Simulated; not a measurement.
# Fe2AuF6, PBE: a self-consistent calculation at fixed positions

Program: an electronic-structure code (development build), plane waves with its own PAW datasets. The cell is a known structure type with other elements put in, at an estimated volume. It was generated, and needn't be a real material.

## Input

Lengths are in Å, energies in eV and positions fractional. Keys for the starting density, mixing and convergence are left out.

```yaml
crystal:
  lattice:
    - [2.471313, 4.280437, 0.0]
    - [-2.471313, 4.280437, 0.0]
    - [0.0, 0.0, 4.089539]
  atoms:
    - { symbol: Fe, position: [0.3333, 0.3334, 0.7] }
    - { symbol: Fe, position: [0.6667, 0.6666, 0.3] }
    - { symbol: Au, position: [0.0, 0.0, 0.0] }
    - { symbol: F, position: [0.148, 0.704, 0.22] }
    - { symbol: F, position: [0.148, 0.148, 0.22] }
    - { symbol: F, position: [0.704, 0.148, 0.22] }
    - { symbol: F, position: [0.852, 0.296, 0.78] }
    - { symbol: F, position: [0.296, 0.852, 0.78] }
    - { symbol: F, position: [0.852, 0.852, 0.78] }
kpoints:
  mp_grid: { grid: [4, 4, 5], shift: [0.0, 0.0, 0.5] }
magnetization:
  spin_polarized: false
scf:
  occupations: { method: fermi_dirac }
  lower_state_search: "off"
hamiltonian:
  pseudopotentials: { kind: paw }
  xc: pbe
total_charge: -1
basis:
  ecutwfc: 420
```

## Result

- Free energy: -26901.9326 eV per cell, -2989.1036 eV per atom (its zero depends on the PAW datasets)
- Energy extrapolated to zero smearing: -26901.5759 eV per cell
- Valence electrons: 94
- k-points at the start of the run: 27
- Spin: not polarised

Electrons near each atom are the smooth valence density's integral over a sphere (radii in Å: Fe 1.40, Au 1.40, F 0.96). The spheres may overlap, only waves up to 11 Å⁻¹ are summed, and the values aren't ionic charges.

| Atom | Electrons |
|---|---|
| Fe 1 | 15.39 |
| Fe 2 | 15.39 |
| Au 3 | 26.88 |
| F 4 | 7.33 |
| F 5 | 7.33 |
| F 6 | 7.33 |
| F 7 | 7.33 |
| F 8 | 7.33 |
| F 9 | 7.33 |

Long-wave Fourier components of the smooth valence density, as its integral over the cell times exp(-iG·r), in electrons:

| h k l | d, Å | Re | Im |
|---|---|---|---|
| 0 1 0 | 4.280 | 12.0 | 0.00 |
| 1 0 0 | 4.280 | 12.0 | 0.00 |
| 1 1 0 | 4.280 | 12.0 | 0.00 |
| 0 0 1 | 4.090 | 12.6 | 0.00 |
| 0 1 1 | 2.957 | 28.8 | 0.00 |
| 0 1 -1 | 2.957 | 4.56 | 0.00 |
| 1 0 1 | 2.957 | 28.8 | 0.00 |
| 1 0 -1 | 2.957 | 4.55 | 0.00 |
| 1 1 1 | 2.957 | 4.55 | 0.00 |
| 1 1 -1 | 2.957 | 28.8 | 0.00 |
| 1 -1 0 | 2.471 | 21.5 | 0.00 |
| 1 2 0 | 2.471 | 21.5 | 0.00 |
| 2 1 0 | 2.471 | 21.5 | 0.00 |
| 0 2 0 | 2.140 | -13.3 | 0.00 |

This state isn't known to be the ground state.
